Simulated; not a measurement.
# H2O8BaNi2, PBEsol: a self-consistent calculation at fixed positions

Program: an electronic-structure code (development build), plane waves with its own PAW datasets. The cell is a known structure type with other elements put in, then strained and with its atoms displaced. It was generated, and needn't be a real material.

## Input

Lengths are in Å, energies in eV and positions fractional. Keys for the starting density, mixing and convergence are left out.

```yaml
crystal:
  lattice:
    - [2.489365, 4.20541, -0.079449]
    - [-2.474756, 4.196976, -0.073406]
    - [-0.01382, -2.931505, 7.504445]
  atoms:
    - { symbol: H, position: [0.406922, 0.429099, 0.267505] }
    - { symbol: H, position: [0.564687, 0.572963, 0.713967] }
    - { symbol: O, position: [0.354427, 0.352698, 0.043513] }
    - { symbol: O, position: [0.642868, 0.644396, 0.95514] }
    - { symbol: Ba, position: [0.003986, 0.983549, 0.997571] }
    - { symbol: O, position: [0.899726, 0.550872, 0.653985] }
    - { symbol: O, position: [0.205721, 0.878218, 0.648369] }
    - { symbol: O, position: [0.5483, 0.22368, 0.652543] }
    - { symbol: O, position: [0.15481, 0.420068, 0.350457] }
    - { symbol: O, position: [0.787227, 0.114302, 0.343705] }
    - { symbol: O, position: [0.443679, 0.766712, 0.34208] }
    - { symbol: Ni, position: [0.171887, 0.177694, 0.507781] }
    - { symbol: Ni, position: [0.805144, 0.827576, 0.489267] }
kpoints:
  mp_grid: { grid: [4, 4, 3], shift: [0.0, 0.0, 0.5] }
magnetization:
  spin_polarized: false
scf:
  occupations: { method: fermi_dirac }
  lower_state_search: "off"
hamiltonian:
  pseudopotentials: { kind: paw }
  xc: pbesol
basis:
  ecutwfc: 420
```

## Result

- Free energy: -21973.5504 eV per cell, -1690.2731 eV per atom (its zero depends on the PAW datasets)
- Energy extrapolated to zero smearing: -21973.2593 eV per cell
- Valence electrons: 96
- k-points at the start of the run: 26
- Spin: not polarised

Electrons near each atom are the smooth valence density's integral over a sphere (radii in Å: H 0.66, O 0.95, Ba 1.40, Ni 1.38). The spheres may overlap, only waves up to 11 Å⁻¹ are summed, and the values aren't ionic charges.

| Atom | Electrons |
|---|---|
| H 1 | 0.40 |
| H 2 | 0.37 |
| O 3 | 5.27 |
| O 4 | 5.26 |
| Ba 5 | 7.30 |
| O 6 | 5.42 |
| O 7 | 5.39 |
| O 8 | 5.42 |
| O 9 | 5.39 |
| O 10 | 5.38 |
| O 11 | 5.43 |
| Ni 12 | 18.13 |
| Ni 13 | 17.96 |

Long-wave Fourier components of the smooth valence density, as its integral over the cell times exp(-iG·r), in electrons:

| h k l | d, Å | Re | Im |
|---|---|---|---|
| 0 0 1 | 7.450 | -34.6 | -0.34 |
| 1 0 0 | 4.188 | 10.1 | -0.81 |
| 0 1 0 | 4.179 | 11.3 | -0.34 |
| 1 1 -1 | 4.154 | 16.6 | 0.98 |
| 1 0 -1 | 4.024 | -11.1 | -1.27 |
| 0 1 -1 | 4.008 | -12.0 | 1.56 |
| 1 1 0 | 3.885 | -14.3 | 0.60 |
| 0 0 2 | 3.725 | 30.8 | 0.42 |
| 1 1 -2 | 3.416 | -18.8 | -0.94 |
| 0 1 1 | 3.365 | -15.1 | 0.49 |
| 1 0 1 | 3.365 | -14.1 | 1.08 |
| 1 0 -2 | 3.123 | 16.9 | 1.48 |
| 0 1 -2 | 3.112 | 17.6 | -0.24 |
| 1 1 1 | 3.007 | 21.2 | 0.30 |

This state isn't known to be the ground state.
